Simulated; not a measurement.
# CaGe4, PBE: a self-consistent calculation at fixed positions

Program: an electronic-structure code (development build), plane waves with its own PAW datasets. The cell is a known structure type with other elements put in, then strained and with its atoms displaced. It was generated, and needn't be a real material.

## Input

Lengths are in Å, energies in eV and positions fractional. Keys for the starting density, mixing and convergence are left out.

```yaml
crystal:
  lattice:
    - [4.221816, 0.062192, 0.015068]
    - [-2.057048, 3.553346, -0.021308]
    - [0.025895, -0.027335, 7.401517]
  atoms:
    - { symbol: Ca, position: [0.002193, 0.02477, 0.047461] }
    - { symbol: Ge, position: [0.338369, 0.710388, 0.63376] }
    - { symbol: Ge, position: [0.642726, 0.386967, 0.402697] }
    - { symbol: Ge, position: [0.322009, 0.654652, 0.257614] }
    - { symbol: Ge, position: [0.73451, 0.395415, 0.761924] }
kpoints:
  mp_grid: { grid: [5, 5, 3], shift: [0.0, 0.5, 0.5] }
magnetization:
  spin_polarized: false
scf:
  occupations: { method: methfessel_paxton, width: 0.0214 }
  lower_state_search: "off"
hamiltonian:
  pseudopotentials: { kind: paw }
  xc: pbe
basis:
  ecutwfc: 420
```

## Result

- Free energy: -18996.7374 eV per cell, -3799.3475 eV per atom (its zero depends on the PAW datasets)
- Energy extrapolated to zero smearing: -18996.7374 eV per cell
- Valence electrons: 66
- k-points at the start of the run: 38
- Spin: not polarised

Electrons near each atom are the smooth valence density's integral over a sphere (radii in Å: Ca 1.40, Ge 1.40). The spheres may overlap, only waves up to 11 Å⁻¹ are summed, and the values aren't ionic charges.

| Atom | Electrons |
|---|---|
| Ca 1 | 8.51 |
| Ge 2 | 12.88 |
| Ge 3 | 12.89 |
| Ge 4 | 13.05 |
| Ge 5 | 12.98 |

Long-wave Fourier components of the smooth valence density, as its integral over the cell times exp(-iG·r), in electrons:

| h k l | d, Å | Re | Im |
|---|---|---|---|
| 0 0 1 | 7.401 | -10.5 | -0.41 |
| 0 0 2 | 3.701 | -13.6 | -1.64 |
| 1 0 0 | 3.685 | -11.6 | 0.21 |
| 1 -1 0 | 3.590 | -12.3 | -1.77 |
| 0 1 0 | 3.583 | -18.7 | 4.66 |
| 1 0 1 | 3.302 | 6.32 | 1.69 |
| 1 0 -1 | 3.296 | 23.0 | -0.96 |
| 1 -1 1 | 3.243 | 16.8 | -3.90 |
| 0 1 -1 | 3.235 | 9.95 | -1.36 |
| 1 -1 -1 | 3.217 | 4.01 | 10.1 |
| 0 1 1 | 3.215 | 16.2 | -4.30 |
| 1 0 2 | 2.614 | -7.23 | -1.49 |
| 1 0 -2 | 2.608 | 22.1 | 6.21 |
| 1 -1 2 | 2.590 | 29.0 | -1.42 |

This state isn't known to be the ground state.
